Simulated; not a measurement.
# Na5SCoO2, a composed functional: a self-consistent calculation at fixed positions

Program: an electronic-structure code (development build), plane waves with its own PAW datasets. The cell is strained, with displaced atoms. It was generated, and needn't be a real material.

## Input

Lengths are in Å, energies in eV and positions fractional. Keys for the starting density, mixing and convergence are left out.

```yaml
crystal:
  lattice:
    - [4.491393, -0.004673, 0.022317]
    - [-0.004673, 4.485537, -0.002972]
    - [0.039101, -0.005207, 7.843787]
  atoms:
    - { symbol: Na, position: [0.002905, 0.987457, 0.490376] }
    - { symbol: S, position: [0.499431, 0.496311, 0.491746] }
    - { symbol: Na, position: [0.998586, 0.493851, 0.260389] }
    - { symbol: Na, position: [0.493789, 0.004203, 0.247316] }
    - { symbol: Na, position: [0.007151, 0.503587, 0.736608] }
    - { symbol: Na, position: [0.501336, 0.00859, 0.743939] }
    - { symbol: Co, position: [0.989636, 0.987242, 0.998055] }
    - { symbol: O, position: [0.999072, 0.995284, 0.215984] }
    - { symbol: O, position: [0.99303, 0.006932, 0.777308] }
kpoints:
  mp_grid: { grid: [4, 4, 3], shift: [0.5, 0.0, 0.0] }
magnetization:
  spin_polarized: false
scf:
  occupations: { method: fermi_dirac, width: 0.1402 }
  lower_state_search: "off"
hamiltonian:
  pseudopotentials: { kind: paw }
  xc:
    exchange: { pbe: { weight: 1.0, kappa: 0.68, mu: 0.2154 } }
    correlation: lda
basis:
  ecutwfc: 420
```

## Result

- Free energy: -14706.3541 eV per cell, -1634.0393 eV per atom (its zero depends on the PAW datasets)
- Energy extrapolated to zero smearing: -14706.1305 eV per cell
- Valence electrons: 80
- k-points at the start of the run: 24
- Spin: not polarised

Electrons near each atom are the smooth valence density's integral over a sphere (radii in Å: Na 1.40, S 1.32, Co 1.39, O 0.95). The spheres may overlap, only waves up to 11 Å⁻¹ are summed, and the values aren't ionic charges.

| Atom | Electrons |
|---|---|
| Na 1 | 8.46 |
| S 2 | 5.34 |
| Na 3 | 8.45 |
| Na 4 | 8.44 |
| Na 5 | 8.43 |
| Na 6 | 8.43 |
| Co 7 | 17.65 |
| O 8 | 5.77 |
| O 9 | 5.75 |

Long-wave Fourier components of the smooth valence density, as its integral over the cell times exp(-iG·r), in electrons:

| h k l | d, Å | Re | Im |
|---|---|---|---|
| 0 0 1 | 7.843 | 3.10 | -0.57 |
| 1 0 0 | 4.491 | 28.8 | 0.57 |
| 0 1 0 | 4.486 | 28.7 | 0.88 |
| 0 0 2 | 3.922 | -13.5 | 0.15 |
| 1 0 1 | 3.914 | 11.6 | 1.10 |
| 0 1 -1 | 3.896 | 13.4 | 0.69 |
| 0 1 1 | 3.892 | 13.7 | 0.65 |
| 1 0 -1 | 3.881 | 11.9 | 1.17 |
| 1 -1 0 | 3.177 | 4.82 | -1.01 |
| 1 1 0 | 3.171 | 4.71 | 3.00 |
| 1 0 2 | 2.969 | 7.96 | 1.87 |
| 0 1 -2 | 2.954 | 7.75 | 2.19 |
| 1 -1 1 | 2.953 | 5.37 | 0.16 |
| 0 1 2 | 2.950 | 7.87 | 2.17 |

This state isn't known to be the ground state.
